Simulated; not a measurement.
# Cl6Ru2Co, PBE: a self-consistent calculation at fixed positions

Program: an electronic-structure code (development build), plane waves with its own PAW datasets. The cell is a crystal's, with a point defect. It was generated, and needn't be a real material.

## Input

Lengths are in Å, energies in eV and positions fractional. Keys for the starting density, mixing and convergence are left out.

```yaml
crystal:
  lattice:
    - [6.329877, -0.00306, -0.001391]
    - [-3.167589, 5.486411, -0.003777]
    - [-0.001284, -0.004766, 5.834841]
  atoms:
    - { symbol: Cl, position: [0.322689, 0.016353, 0.260392] }
    - { symbol: Cl, position: [0.329096, 0.289234, 0.730176] }
    - { symbol: Cl, position: [0.99502, 0.360475, 0.239938] }
    - { symbol: Cl, position: [0.622236, 0.966906, 0.741362] }
    - { symbol: Cl, position: [0.648137, 0.702509, 0.225358] }
    - { symbol: Cl, position: [0.030828, 0.692455, 0.765541] }
    - { symbol: Ru, position: [0.024343, 0.015021, 0.995665] }
    - { symbol: Ru, position: [0.994418, 0.00535, 0.510271] }
    - { symbol: Co, position: [0.767587, 0.321968, 0.577337] }
kpoints:
  mp_grid: { grid: [4, 4, 3], shift: [0.0, 0.5, 0.5] }
magnetization:
  spin_polarized: false
scf:
  occupations: { method: fermi_dirac }
  lower_state_search: "off"
hamiltonian:
  pseudopotentials: { kind: paw }
  xc: pbe
basis:
  ecutwfc: 420
```

## Result

- Free energy: -23361.1699 eV per cell, -2595.6855 eV per atom (its zero depends on the PAW datasets)
- Energy extrapolated to zero smearing: -23360.9630 eV per cell
- Valence electrons: 91
- k-points at the start of the run: 24
- Spin: not polarised

Electrons near each atom are the smooth valence density's integral over a sphere (radii in Å: Cl 1.28, Ru 1.40, Co 1.39). The spheres may overlap, only waves up to 11 Å⁻¹ are summed, and the values aren't ionic charges.

| Atom | Electrons |
|---|---|
| Cl 1 | 6.16 |
| Cl 2 | 6.23 |
| Cl 3 | 6.14 |
| Cl 4 | 6.20 |
| Cl 5 | 6.12 |
| Cl 6 | 6.20 |
| Ru 7 | 14.83 |
| Ru 8 | 14.81 |
| Co 9 | 16.31 |

Long-wave Fourier components of the smooth valence density, as its integral over the cell times exp(-iG·r), in electrons:

| h k l | d, Å | Re | Im |
|---|---|---|---|
| 0 0 1 | 5.835 | -13.2 | 8.33 |
| 1 -1 0 | 5.485 | 11.4 | -5.61 |
| 0 1 0 | 5.485 | 22.6 | -13.9 |
| 1 0 0 | 5.480 | 26.9 | 11.1 |
| 0 1 -1 | 4.000 | -1.15 | 12.1 |
| 1 -1 1 | 3.997 | 15.7 | -2.46 |
| 1 0 -1 | 3.997 | 4.49 | -14.4 |
| 1 -1 -1 | 3.995 | 7.64 | 8.22 |
| 0 1 1 | 3.993 | 9.96 | 11.7 |
| 1 0 1 | 3.992 | -5.67 | -12.3 |
| 1 -2 0 | 3.168 | 24.2 | -8.62 |
| 2 -1 0 | 3.165 | 8.85 | -15.3 |
| 1 1 0 | 3.165 | 17.7 | -10.3 |
| 0 0 2 | 2.917 | 5.94 | -12.5 |

This state isn't known to be the ground state.
